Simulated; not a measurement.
# Au3Bi3La3, a composed functional: a self-consistent calculation at fixed positions

Program: an electronic-structure code (development build), plane waves with its own PAW datasets. The cell is a known structure type with other elements put in, at an estimated volume. It was generated, and needn't be a real material.

## Input

Lengths are in Å, energies in eV and positions fractional. Keys for the starting density, mixing and convergence are left out.

```yaml
crystal:
  lattice:
    - [7.905529, 0.0, 0.0]
    - [-3.952765, 6.846391, 0.0]
    - [0.0, 0.0, 4.414696]
  atoms:
    - { symbol: Au, position: [0.0, 0.0, 0.5] }
    - { symbol: Bi, position: [0.245, 0.0, 0.0] }
    - { symbol: Bi, position: [0.755, 0.755, 0.0] }
    - { symbol: Bi, position: [0.0, 0.245, 0.0] }
    - { symbol: Au, position: [0.3333, 0.6667, 0.0] }
    - { symbol: Au, position: [0.6667, 0.3333, 0.0] }
    - { symbol: La, position: [0.585, 0.0, 0.5] }
    - { symbol: La, position: [0.415, 0.415, 0.5] }
    - { symbol: La, position: [0.0, 0.585, 0.5] }
kpoints:
  mp_grid: { grid: [3, 3, 4], shift: [0.0, 0.0, 0.0] }
magnetization:
  spin_polarized: false
scf:
  occupations: { method: fermi_dirac }
  lower_state_search: "off"
hamiltonian:
  pseudopotentials: { kind: paw }
  xc: { exchange: b88, correlation: lda }
basis:
  ecutwfc: 420
```

## Result

- Free energy: -96491.4317 eV per cell, -10721.2702 eV per atom (its zero depends on the PAW datasets)
- Energy extrapolated to zero smearing: -96491.3153 eV per cell
- Valence electrons: 135
- k-points at the start of the run: 12
- Spin: not polarised

Electrons near each atom are the smooth valence density's integral over a sphere (radii in Å: Au 1.40, Bi 1.40, La 1.40). The spheres may overlap, only waves up to 11 Å⁻¹ are summed, and the values aren't ionic charges.

| Atom | Electrons |
|---|---|
| Au 1 | 18.00 |
| Bi 2 | 13.00 |
| Bi 3 | 13.00 |
| Bi 4 | 13.00 |
| Au 5 | 17.96 |
| Au 6 | 17.96 |
| La 7 | 8.23 |
| La 8 | 8.23 |
| La 9 | 8.23 |

Long-wave Fourier components of the smooth valence density, as its integral over the cell times exp(-iG·r), in electrons:

| h k l | d, Å | Re | Im |
|---|---|---|---|
| 1 0 0 | 6.846 | 7.49 | 0.00 |
| 0 1 0 | 6.846 | 7.49 | 0.00 |
| 1 -1 0 | 6.846 | 7.48 | 0.00 |
| 0 0 1 | 4.415 | 28.1 | 0.00 |
| 1 1 0 | 3.953 | 26.2 | -8.54 |
| 2 -1 0 | 3.953 | 26.2 | 8.54 |
| 1 -2 0 | 3.953 | 26.2 | -8.54 |
| 0 1 1 | 3.710 | -13.3 | 0.00 |
| 0 1 -1 | 3.710 | -13.3 | 0.00 |
| 1 0 1 | 3.710 | -13.3 | 0.00 |
| 1 0 -1 | 3.710 | -13.3 | 0.00 |
| 1 -1 1 | 3.710 | -13.4 | 0.00 |
| 1 -1 -1 | 3.710 | -13.4 | 0.00 |
| 2 0 0 | 3.423 | 0.49 | 0.00 |

This state isn't known to be the ground state.
